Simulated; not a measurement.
# Ge2HLi4, a composed functional: a self-consistent calculation at fixed positions

Program: an electronic-structure code (development build), plane waves with its own PAW datasets. The cell is a known structure type with other elements put in, at an estimated volume. It was generated, and needn't be a real material.

## Input

Lengths are in Å, energies in eV and positions fractional. Keys for the starting density, mixing and convergence are left out.

```yaml
crystal:
  lattice:
    - [4.429521, 0.0, 0.0]
    - [-2.214761, 3.836085, 0.0]
    - [-2.214761, 1.278695, 6.064431]
  atoms:
    - { symbol: Ge, position: [0.40695, 0.59305, 0.22085] }
    - { symbol: Ge, position: [0.26645, 0.73355, 0.79935] }
    - { symbol: H, position: [0.1244, 0.8756, 0.3732] }
    - { symbol: Li, position: [0.836, 0.164, 0.508] }
    - { symbol: Li, position: [0.7006, 0.2994, 0.1018] }
    - { symbol: Li, position: [0.9967, 0.0033, 0.9901] }
    - { symbol: Li, position: [0.541, 0.459, 0.623] }
kpoints:
  mp_grid: { grid: [5, 5, 3], shift: [0.5, 0.5, 0.5] }
magnetization:
  spin_polarized: false
scf:
  occupations: { method: fermi_dirac, width: 0.0191 }
  lower_state_search: "off"
hamiltonian:
  pseudopotentials: { kind: paw }
  xc: { exchange: r2scan, correlation: pbesol }
basis:
  ecutwfc: 500
```

## Result

- Free energy: -9454.9947 eV per cell, -1350.7135 eV per atom (its zero depends on the PAW datasets)
- Energy extrapolated to zero smearing: -9454.9935 eV per cell
- Valence electrons: 41
- k-points at the start of the run: 24
- Spin: not polarised

Electrons near each atom are the smooth valence density's integral over a sphere (radii in Å: Ge 1.40, H 0.66, Li 1.40). The spheres may overlap, only waves up to 11 Å⁻¹ are summed, and the values aren't ionic charges.

| Atom | Electrons |
|---|---|
| Ge 1 | 12.89 |
| Ge 2 | 12.87 |
| H 3 | 0.51 |
| Li 4 | 2.49 |
| Li 5 | 2.75 |
| Li 6 | 2.64 |
| Li 7 | 2.74 |

Long-wave Fourier components of the smooth valence density, as its integral over the cell times exp(-iG·r), in electrons:

| h k l | d, Å | Re | Im |
|---|---|---|---|
| 0 0 1 | 6.064 | 5.75 | -0.47 |
| 0 1 0 | 3.754 | -9.16 | 13.1 |
| 1 0 0 | 3.754 | -9.16 | -13.1 |
| 1 -1 -1 | 3.754 | -9.15 | 13.1 |
| 0 1 1 | 3.535 | -4.97 | 10.8 |
| 1 0 -1 | 3.535 | -4.97 | -10.8 |
| 1 -1 0 | 3.535 | -4.98 | 10.8 |
| 0 0 2 | 3.032 | -13.0 | -0.54 |
| 0 1 -1 | 2.932 | 3.79 | -1.87 |
| 1 0 1 | 2.932 | 3.79 | 1.87 |
| 1 -1 -2 | 2.932 | 3.78 | -1.88 |
| 0 1 2 | 2.640 | 4.06 | -8.97 |
| 1 0 -2 | 2.640 | 4.06 | 8.97 |
| 1 -1 1 | 2.640 | 4.07 | -8.95 |

This state isn't known to be the ground state.
